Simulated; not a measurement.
# Rh4N2, PBE: a self-consistent calculation at fixed positions

Program: an electronic-structure code (development build), plane waves with its own PAW datasets. The cell is a known structure type with other elements put in, then strained and with its atoms displaced. It was generated, and needn't be a real material.

## Input

Lengths are in Å, energies in eV and positions fractional. Keys for the starting density, mixing and convergence are left out.

```yaml
crystal:
  lattice:
    - [-0.005695, 3.262321, 3.333087]
    - [3.348782, 0.012124, 3.315268]
    - [3.377725, 3.273446, -0.016819]
  atoms:
    - { symbol: Rh, position: [0.607219, 0.636416, 0.618296] }
    - { symbol: Rh, position: [0.142891, 0.608216, 0.619531] }
    - { symbol: Rh, position: [0.612222, 0.631265, 0.127525] }
    - { symbol: Rh, position: [0.634946, 0.135687, 0.603432] }
    - { symbol: "N", position: [0.040298, 0.974775, 0.002754] }
    - { symbol: "N", position: [0.255469, 0.240001, 0.243937] }
kpoints:
  mp_grid: { grid: [5, 5, 5], shift: [0.5, 0.5, 0.0] }
magnetization:
  spin_polarized: false
scf:
  occupations: { method: fermi_dirac }
  lower_state_search: "off"
hamiltonian:
  pseudopotentials: { kind: paw }
  xc: pbe
basis:
  ecutwfc: 420
```

## Result

- Free energy: -26363.8833 eV per cell, -4393.9806 eV per atom (its zero depends on the PAW datasets)
- Energy extrapolated to zero smearing: -26363.7287 eV per cell
- Valence electrons: 78
- k-points at the start of the run: 63
- Spin: not polarised

Electrons near each atom are the smooth valence density's integral over a sphere (radii in Å: Rh 1.40, N 1.02). The spheres may overlap, only waves up to 11 Å⁻¹ are summed, and the values aren't ionic charges.

| Atom | Electrons |
|---|---|
| Rh 1 | 17.02 |
| Rh 2 | 17.04 |
| Rh 3 | 16.99 |
| Rh 4 | 17.04 |
| N 5 | 4.27 |
| N 6 | 4.27 |

Long-wave Fourier components of the smooth valence density, as its integral over the cell times exp(-iG·r), in electrons:

| h k l | d, Å | Re | Im |
|---|---|---|---|
| 0 0 1 | 3.854 | -15.8 | 11.8 |
| 1 0 0 | 3.837 | -16.3 | 10.8 |
| 1 1 1 | 3.829 | -14.5 | -14.2 |
| 0 1 0 | 3.810 | -14.2 | 13.9 |
| 0 1 1 | 3.366 | 1.13 | 0.21 |
| 1 1 0 | 3.333 | 2.52 | -0.49 |
| 1 0 1 | 3.262 | 2.63 | -0.81 |
| 1 0 -1 | 2.381 | 4.95 | -1.40 |
| 1 2 1 | 2.356 | 4.88 | 1.85 |
| 1 1 2 | 2.351 | 4.92 | 0.53 |
| 1 -1 0 | 2.334 | 4.75 | 3.06 |
| 2 1 1 | 2.331 | 4.91 | -1.24 |
| 0 1 -1 | 2.331 | 4.99 | 1.98 |
| 0 1 2 | 2.032 | 11.8 | 11.4 |

This state isn't known to be the ground state.
